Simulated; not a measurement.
# W8B8, r2SCAN: a self-consistent calculation at fixed positions

Program: an electronic-structure code (development build), plane waves with its own PAW datasets. The cell is a slab in vacuum. It was generated, and needn't be a real material.

## Input

Lengths are in Å, energies in eV and positions fractional. Keys for the starting density, mixing and convergence are left out.

```yaml
crystal:
  lattice:
    - [8.734922, 0.0, 0.0]
    - [0.538572, -3.086947, 0.0]
    - [0.0, 0.0, 15.644873]
  atoms:
    - { symbol: W, position: [0.640617, 0.174965, 0.08861] }
    - { symbol: W, position: [0.70128, 0.164517, 0.276503] }
    - { symbol: W, position: [0.113087, 0.463834, 0.037164] }
    - { symbol: W, position: [0.182689, 0.487316, 0.237145] }
    - { symbol: W, position: [0.949565, 0.064049, 0.15368] }
    - { symbol: W, position: [0.016075, 0.013035, 0.350535] }
    - { symbol: W, position: [0.391368, 0.747663, 0.016249] }
    - { symbol: W, position: [0.464232, 0.819654, 0.207245] }
    - { symbol: B, position: [0.333435, 0.337399, 0.111791] }
    - { symbol: B, position: [0.395522, 0.36452, 0.309437] }
    - { symbol: B, position: [0.80579, 0.633194, 0.068539] }
    - { symbol: B, position: [0.888492, 0.609936, 0.268266] }
    - { symbol: B, position: [0.240564, 0.879742, 0.122421] }
    - { symbol: B, position: [0.310762, 0.895901, 0.319539] }
    - { symbol: B, position: [0.786988, 0.630029, 0.17746] }
    - { symbol: B, position: [0.841177, 0.652384, 0.359171] }
kpoints:
  mp_grid: { grid: [2, 6, 1], shift: [0.0, 0.0, 0.0] }
magnetization:
  spin_polarized: false
scf:
  occupations: { method: fermi_dirac, width: 0.0477 }
  lower_state_search: "off"
hamiltonian:
  pseudopotentials: { kind: paw }
  xc: r2scan
basis:
  ecutwfc: 500
```

## Result

- Free energy: -84420.9477 eV per cell, -5276.3092 eV per atom (its zero depends on the PAW datasets)
- Energy extrapolated to zero smearing: -84420.9198 eV per cell
- Valence electrons: 136
- k-points at the start of the run: 8
- Spin: not polarised

Electrons near each atom are the smooth valence density's integral over a sphere (radii in Å: W 1.40, B 1.15). The spheres may overlap, only waves up to 11 Å⁻¹ are summed, and the values aren't ionic charges.

| Atom | Electrons |
|---|---|
| W 1 | 12.68 |
| W 2 | 12.71 |
| W 3 | 12.44 |
| W 4 | 12.86 |
| W 5 | 12.90 |
| W 6 | 12.61 |
| W 7 | 12.58 |
| W 8 | 12.79 |
| B 9 | 3.57 |
| B 10 | 3.23 |
| B 11 | 3.22 |
| B 12 | 3.88 |
| B 13 | 3.55 |
| B 14 | 3.24 |
| B 15 | 3.74 |
| B 16 | 3.44 |

Long-wave Fourier components of the smooth valence density, as its integral over the cell times exp(-iG·r), in electrons:

| h k l | d, Å | Re | Im |
|---|---|---|---|
| 0 0 1 | 15.645 | 44.3 | -92.3 |
| 1 0 0 | 8.605 | 6.14 | -6.09 |
| 0 0 2 | 7.822 | -20.4 | -26.0 |
| 1 0 1 | 7.540 | -7.57 | -15.3 |
| 1 0 -1 | 7.540 | -11.6 | -1.59 |
| 1 0 2 | 5.788 | -2.99 | 0.32 |
| 1 0 -2 | 5.788 | -3.92 | -17.0 |
| 0 0 3 | 5.215 | 15.1 | -2.48 |
| 1 0 3 | 4.460 | 6.53 | -14.7 |
| 1 0 -3 | 4.460 | 0.43 | -0.94 |
| 2 0 0 | 4.303 | 5.39 | -3.56 |
| 2 0 1 | 4.149 | -2.82 | -4.72 |
| 2 0 -1 | 4.149 | 3.21 | 0.33 |
| 0 0 4 | 3.911 | 9.77 | -19.0 |

This state isn't known to be the ground state.
